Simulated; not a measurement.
# Sr2PdO3, HSE06: a self-consistent calculation at fixed positions

Program: an electronic-structure code (development build), plane waves with its own PAW datasets. The cell matches entry 1008073 of the Crystallography Open Database, at 0.986 times its volume per atom.

## Input

Lengths are in Å, energies in eV and positions fractional. Keys for the starting density, mixing and convergence are left out.

```yaml
crystal:
  lattice:
    - [0.0, 3.527627, 0.0]
    - [3.951659, 0.0, 0.0]
    - [1.97583, 1.763814, -6.39034]
  atoms:
    - { symbol: Sr, position: [0.355, 0.355, 0.29] }
    - { symbol: Sr, position: [0.645, 0.645, 0.71] }
    - { symbol: Pd, position: [0.0, 0.0, 0.0], spin: 1.0 }
    - { symbol: O, position: [0.0, 0.5, 0.0] }
    - { symbol: O, position: [0.16, 0.16, 0.68] }
    - { symbol: O, position: [0.84, 0.84, 0.32] }
kpoints:
  mp_grid: { grid: [3, 3, 2], shift: [0, 0, 0] }
magnetization:
  spin_polarized: true
scf:
  occupations: { method: fermi_dirac, width: 0.0193 }
hamiltonian:
  pseudopotentials: { kind: paw }
  xc: hse06
basis:
  ecutwfc: 420
```

## Result

The hybrid ran on the mesh above. Its free energy and density were then corrected to a 5×5×3 mesh, by adding the change that a PBE run showed between the two meshes.

- Free energy: -15775.6274 eV per cell, -2629.2712 eV per atom (its zero depends on the PAW datasets)
- Valence electrons: 56
- k-points at the start of the run: 10
- Spin: collinear, with every site's spin moment under 0.01 μB

Electrons near each atom are the smooth valence density's integral over a sphere (radii in Å: Sr 1.40, Pd 1.40, O 0.95). The spheres may overlap, only waves up to 11 Å⁻¹ are summed, and the values aren't ionic charges.

| Atom | Electrons |
|---|---|
| Sr 1 | 8.12 |
| Sr 2 | 8.12 |
| Pd 3 | 17.73 |
| O 4 | 5.79 |
| O 5 | 5.67 |
| O 6 | 5.67 |

Long-wave Fourier components of the smooth valence density, as its integral over the cell times exp(-iG·r), in electrons:

| h k l | d, Å | Re | Im |
|---|---|---|---|
| 0 0 1 | 6.390 | 12.9 | 0.00 |
| 0 1 1 | 3.775 | 6.62 | 0.00 |
| 0 1 0 | 3.775 | 6.62 | 0.00 |
| 1 0 0 | 3.401 | 16.1 | 0.00 |
| 1 0 1 | 3.401 | 16.1 | 0.00 |
| 0 0 2 | 3.195 | 1.95 | 0.00 |
| 0 1 2 | 2.897 | 6.18 | 0.00 |
| 0 1 -1 | 2.897 | 6.18 | 0.00 |
| 1 0 2 | 2.717 | 13.9 | 0.00 |
| 1 0 -1 | 2.717 | 13.9 | 0.00 |
| 1 1 1 | 2.632 | 22.3 | 0.00 |
| 1 -1 0 | 2.632 | 22.3 | 0.00 |
| 1 1 0 | 2.433 | 0.61 | 0.00 |
| 1 1 2 | 2.433 | 0.61 | 0.00 |

This state isn't known to be the ground state.
